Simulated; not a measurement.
# Cl8Ag2Au2, r2SCAN: a self-consistent calculation at fixed positions

Program: an electronic-structure code (development build), plane waves with its own PAW datasets. The cell is strained, with displaced atoms. It was generated, and needn't be a real material.

## Input

Lengths are in Å, energies in eV and positions fractional. Keys for the starting density, mixing and convergence are left out.

```yaml
crystal:
  lattice:
    - [-0.029186, 4.131442, -0.051256]
    - [3.0227, -2.156414, 5.305382]
    - [10.273371, 2.062308, -5.504374]
  atoms:
    - { symbol: Cl, position: [0.334982, 0.138188, 0.153173] }
    - { symbol: Cl, position: [0.812442, 0.371267, 0.347447] }
    - { symbol: Cl, position: [0.712099, 0.895818, 0.851981] }
    - { symbol: Cl, position: [0.194568, 0.622644, 0.638635] }
    - { symbol: Cl, position: [0.262268, 0.334807, 0.914816] }
    - { symbol: Cl, position: [0.320563, 0.171689, 0.586744] }
    - { symbol: Cl, position: [0.762072, 0.695163, 0.094713] }
    - { symbol: Cl, position: [0.672635, 0.786615, 0.407609] }
    - { symbol: Ag, position: [0.714577, 0.24229, 0.760244] }
    - { symbol: Ag, position: [0.280355, 0.766171, 0.239681] }
    - { symbol: Au, position: [0.006328, 0.989129, 0.001866] }
    - { symbol: Au, position: [0.505014, 0.504816, 0.511012] }
kpoints:
  mp_grid: { grid: [5, 3, 2], shift: [0.5, 0.5, 0.0] }
magnetization:
  spin_polarized: false
scf:
  occupations: { method: methfessel_paxton, width: 0.2418 }
  lower_state_search: "off"
hamiltonian:
  pseudopotentials: { kind: paw }
  xc: r2scan
basis:
  ecutwfc: 500
```

## Result

- Free energy: -50207.4974 eV per cell, -4183.9581 eV per atom (its zero depends on the PAW datasets)
- Energy extrapolated to zero smearing: -50207.4979 eV per cell
- Valence electrons: 132
- k-points at the start of the run: 16
- Spin: not polarised

Electrons near each atom are the smooth valence density's integral over a sphere (radii in Å: Cl 1.28, Ag 1.40, Au 1.40). The spheres may overlap, only waves up to 11 Å⁻¹ are summed, and the values aren't ionic charges.

| Atom | Electrons |
|---|---|
| Cl 1 | 6.18 |
| Cl 2 | 6.17 |
| Cl 3 | 6.27 |
| Cl 4 | 6.41 |
| Cl 5 | 6.26 |
| Cl 6 | 6.33 |
| Cl 7 | 6.51 |
| Cl 8 | 6.49 |
| Ag 9 | 17.89 |
| Ag 10 | 17.90 |
| Au 11 | 18.21 |
| Au 12 | 18.46 |

Long-wave Fourier components of the smooth valence density, as its integral over the cell times exp(-iG·r), in electrons:

| h k l | d, Å | Re | Im |
|---|---|---|---|
| 0 0 1 | 11.651 | 2.03 | 0.00 |
| 0 1 0 | 6.072 | 1.84 | 1.41 |
| 0 0 2 | 5.826 | 2.61 | -2.85 |
| 0 1 1 | 5.449 | 65.5 | -1.29 |
| 0 1 -1 | 5.323 | 2.90 | 1.09 |
| 0 1 2 | 4.265 | 1.25 | 3.04 |
| 0 1 -2 | 4.145 | -6.94 | 1.27 |
| 1 -1 0 | 3.896 | 8.02 | -3.04 |
| 1 -1 1 | 3.884 | 2.43 | -0.20 |
| 0 0 3 | 3.884 | -5.75 | 4.05 |
| 1 0 1 | 3.829 | 7.15 | -1.24 |
| 1 0 0 | 3.818 | -10.1 | 0.10 |
| 1 -1 -1 | 3.531 | 10.3 | -1.84 |
| 1 -1 2 | 3.505 | 47.4 | -1.22 |

This state isn't known to be the ground state.
